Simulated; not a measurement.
# Os4Mo12, a composed functional: a self-consistent calculation at fixed positions

Program: an electronic-structure code (development build), plane waves with its own PAW datasets. The cell is a slab in vacuum. It was generated, and needn't be a real material.

## Input

Lengths are in Å, energies in eV and positions fractional. Keys for the starting density, mixing and convergence are left out.

```yaml
crystal:
  lattice:
    - [4.910406, 0.0, 0.0]
    - [0.002012, -4.894791, 0.0]
    - [0.0, 0.0, 21.315906]
  atoms:
    - { symbol: Os, position: [0.005924, 0.99286, 0.031647] }
    - { symbol: Os, position: [0.002234, 0.990034, 0.26108] }
    - { symbol: Os, position: [0.494211, 0.503769, 0.146425] }
    - { symbol: Os, position: [0.488796, 0.492176, 0.37172] }
    - { symbol: Mo, position: [0.236414, 0.488425, 0.026956] }
    - { symbol: Mo, position: [0.238602, 0.507834, 0.257017] }
    - { symbol: Mo, position: [0.50305, 0.008532, 0.202342] }
    - { symbol: Mo, position: [0.489357, 0.997844, 0.432863] }
    - { symbol: Mo, position: [0.746904, 0.499698, 0.029728] }
    - { symbol: Mo, position: [0.752522, 0.503258, 0.251826] }
    - { symbol: Mo, position: [0.509007, 0.999165, 0.089354] }
    - { symbol: Mo, position: [0.487711, 0.000124, 0.315465] }
    - { symbol: Mo, position: [0.002982, 0.750764, 0.139092] }
    - { symbol: Mo, position: [0.004009, 0.774005, 0.375567] }
    - { symbol: Mo, position: [0.010491, 0.262455, 0.144945] }
    - { symbol: Mo, position: [0.008596, 0.254028, 0.371567] }
kpoints:
  mp_grid: { grid: [4, 4, 1], shift: [0.0, 0.5, 0.0] }
magnetization:
  spin_polarized: false
scf:
  occupations: { method: cold, width: 0.0952 }
  lower_state_search: "off"
hamiltonian:
  pseudopotentials: { kind: paw }
  xc: { exchange: r2scan, correlation: pbe }
basis:
  ecutwfc: 500
```

## Result

- Free energy: -105174.0808 eV per cell, -6573.3800 eV per atom (its zero depends on the PAW datasets)
- Energy extrapolated to zero smearing: -105174.0874 eV per cell
- Valence electrons: 232
- k-points at the start of the run: 8
- Spin: not polarised

Electrons near each atom are the smooth valence density's integral over a sphere (radii in Å: Os 1.40, Mo 1.40). The spheres may overlap, only waves up to 11 Å⁻¹ are summed, and the values aren't ionic charges.

| Atom | Electrons |
|---|---|
| Os 1 | 14.93 |
| Os 2 | 15.23 |
| Os 3 | 15.25 |
| Os 4 | 14.97 |
| Mo 5 | 12.84 |
| Mo 6 | 13.09 |
| Mo 7 | 13.11 |
| Mo 8 | 12.51 |
| Mo 9 | 12.82 |
| Mo 10 | 13.07 |
| Mo 11 | 12.82 |
| Mo 12 | 13.04 |
| Mo 13 | 13.09 |
| Mo 14 | 12.90 |
| Mo 15 | 13.06 |
| Mo 16 | 12.94 |

Long-wave Fourier components of the smooth valence density, as its integral over the cell times exp(-iG·r), in electrons:

| h k l | d, Å | Re | Im |
|---|---|---|---|
| 0 0 1 | 21.316 | 35.1 | -155 |
| 0 0 2 | 10.658 | -18.9 | -10.1 |
| 0 0 3 | 7.105 | 28.5 | -37.4 |
| 0 0 4 | 5.329 | -11.5 | -14.5 |
| 1 0 0 | 4.910 | 1.87 | -4.51 |
| 0 1 0 | 4.895 | 0.54 | 0.53 |
| 1 0 1 | 4.785 | 10.4 | 3.02 |
| 1 0 -1 | 4.785 | 16.3 | 0.74 |
| 0 1 1 | 4.771 | -10.8 | -0.92 |
| 0 1 -1 | 4.771 | -11.4 | 1.48 |
| 1 0 2 | 4.460 | 5.31 | -3.16 |
| 1 0 -2 | 4.460 | -0.79 | 3.47 |
| 0 1 2 | 4.448 | 0.69 | 5.15 |
| 0 1 -2 | 4.448 | -0.51 | -4.94 |

This state isn't known to be the ground state.
